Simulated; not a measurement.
# PbVO3C, r2SCAN50: a self-consistent calculation at fixed positions

Program: an electronic-structure code (development build), plane waves with its own PAW datasets. The cell is a crystal's, with a point defect. It was generated, and needn't be a real material.

## Input

Lengths are in Å, energies in eV and positions fractional. Keys for the starting density, mixing and convergence are left out.

```yaml
crystal:
  lattice:
    - [4.114977, -0.054189, -0.053533]
    - [-0.054189, 3.902459, 0.037761]
    - [-0.066061, 0.046598, 4.948894]
  atoms:
    - { symbol: Pb, position: [0.978948, 0.025071, 0.006304], spin: 0.0 }
    - { symbol: V, position: [0.559112, 0.469865, 0.600818], spin: 2.0 }
    - { symbol: O, position: [0.475847, 0.455214, 0.219715], spin: 0.0 }
    - { symbol: O, position: [0.508284, 0.970863, 0.693281], spin: 0.0 }
    - { symbol: O, position: [0.986455, 0.560238, 0.681448], spin: 0.0 }
    - { symbol: C, position: [0.056433, 0.516286, 0.261815], spin: 0.0 }
kpoints:
  mp_grid: { grid: [3, 3, 2], shift: [0, 0, 0] }
magnetization:
  spin_polarized: true
scf:
  occupations: { method: cold, width: 0.1014 }
hamiltonian:
  pseudopotentials: { kind: paw }
  xc: r2scan50
basis:
  ecutwfc: 500
```

## Result

The hybrid ran on the mesh above. Its free energy and density were then corrected to a 5×5×4 mesh, by adding the change that an r2SCAN run showed between the two meshes.

- Free energy: -16778.3722 eV per cell, -2796.3954 eV per atom (its zero depends on the PAW datasets)
- Valence electrons: 49
- k-points at the start of the run: 10
- Spin: collinear
- Total spin moment of the cell: about 1.9 μB

Electrons near each atom are the smooth valence density's integral over a sphere (radii in Å: Pb 1.40, V 1.40, O 0.95, C 1.06). The spheres may overlap, only waves up to 11 Å⁻¹ are summed, and the values aren't ionic charges. The spin moments are the program's own, from other spheres that don't overlap.

| Atom | Electrons | Spin moment, μB |
|---|---|---|
| Pb 1 | 11.86 | 0.00 |
| V 2 | 12.70 | 1.45 |
| O 3 | 5.67 | 0.01 |
| O 4 | 5.73 | -0.02 |
| O 5 | 5.72 | 0.05 |
| C 6 | 3.29 | -0.15 |

Long-wave Fourier components of the smooth valence density, as its integral over the cell times exp(-iG·r), in electrons:

| h k l | d, Å | Re | Im |
|---|---|---|---|
| 0 0 1 | 4.947 | -1.32 | 7.44 |
| 1 0 0 | 4.113 | -2.10 | 3.81 |
| 0 1 0 | 3.901 | -7.49 | -1.52 |
| 1 0 -1 | 3.204 | 16.8 | 1.07 |
| 1 0 1 | 3.123 | 8.98 | -4.58 |
| 0 1 1 | 3.091 | 11.1 | 0.58 |
| 0 1 -1 | 3.036 | 15.9 | -2.88 |
| 1 -1 0 | 2.869 | 7.61 | -3.31 |
| 1 1 0 | 2.793 | 8.22 | 1.62 |
| 1 -1 -1 | 2.517 | 1.71 | 10.9 |
| 0 0 2 | 2.474 | -2.74 | -14.1 |
| 1 -1 1 | 2.448 | 7.16 | -0.55 |
| 1 1 -1 | 2.437 | 1.54 | 5.95 |
| 1 1 1 | 2.428 | 6.26 | -4.23 |

This state isn't known to be the ground state. A hybrid can settle in a wrong state on a partly filled d or f shell, so these values are doubtful.
